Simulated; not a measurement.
# Co2Sb2Re2, PBEsol: a self-consistent calculation at fixed positions

Program: an electronic-structure code (development build), plane waves with its own PAW datasets. The cell is a known structure type with other elements put in, then strained and with its atoms displaced. It was generated, and needn't be a real material.

## Input

Lengths are in Å, energies in eV and positions fractional. Keys for the starting density, mixing and convergence are left out.

```yaml
crystal:
  lattice:
    - [4.685664, -0.096064, -0.053808]
    - [-0.115364, 5.6392, 0.00934]
    - [-0.03984, 0.005759, 3.548076]
  atoms:
    - { symbol: Co, position: [0.293211, 0.00551, 0.003562] }
    - { symbol: Co, position: [0.745434, 0.50346, 0.429375] }
    - { symbol: Sb, position: [0.987609, 0.346122, 0.94597] }
    - { symbol: Sb, position: [0.952523, 0.889245, 0.475886] }
    - { symbol: Re, position: [0.46225, 0.638665, 0.005332] }
    - { symbol: Re, position: [0.540401, 0.125831, 0.511279] }
kpoints:
  mp_grid: { grid: [4, 3, 5], shift: [0.5, 0.5, 0.0] }
magnetization:
  spin_polarized: false
scf:
  occupations: { method: fermi_dirac, width: 0.078 }
  lower_state_search: "off"
hamiltonian:
  pseudopotentials: { kind: paw }
  xc: pbesol
basis:
  ecutwfc: 420
```

## Result

- Free energy: -44470.7190 eV per cell, -7411.7865 eV per atom (its zero depends on the PAW datasets)
- Energy extrapolated to zero smearing: -44470.6578 eV per cell
- Valence electrons: 94
- k-points at the start of the run: 30
- Spin: not polarised

Electrons near each atom are the smooth valence density's integral over a sphere (radii in Å: Co 1.39, Sb 1.40, Re 1.40). The spheres may overlap, only waves up to 11 Å⁻¹ are summed, and the values aren't ionic charges.

| Atom | Electrons |
|---|---|
| Co 1 | 18.13 |
| Co 2 | 18.12 |
| Sb 3 | 13.57 |
| Sb 4 | 13.63 |
| Re 5 | 13.80 |
| Re 6 | 14.12 |

Long-wave Fourier components of the smooth valence density, as its integral over the cell times exp(-iG·r), in electrons:

| h k l | d, Å | Re | Im |
|---|---|---|---|
| 0 1 0 | 5.636 | 3.24 | -1.81 |
| 1 0 0 | 4.682 | -3.88 | 5.12 |
| 1 -1 0 | 3.676 | -3.70 | -19.5 |
| 0 0 1 | 3.547 | 0.83 | -4.02 |
| 1 1 0 | 3.531 | -0.73 | -24.2 |
| 0 1 1 | 3.006 | 5.54 | 2.03 |
| 0 1 -1 | 2.999 | -2.49 | -4.13 |
| 1 0 -1 | 2.859 | -8.04 | -30.2 |
| 0 2 0 | 2.818 | 21.7 | -0.45 |
| 1 0 1 | 2.797 | 1.91 | -26.8 |
| 1 -1 -1 | 2.578 | 1.29 | 20.8 |
| 1 -1 1 | 2.528 | -13.1 | 13.6 |
| 1 1 -1 | 2.522 | 0.03 | -20.5 |
| 1 1 1 | 2.483 | -5.15 | -24.5 |

This state isn't known to be the ground state.
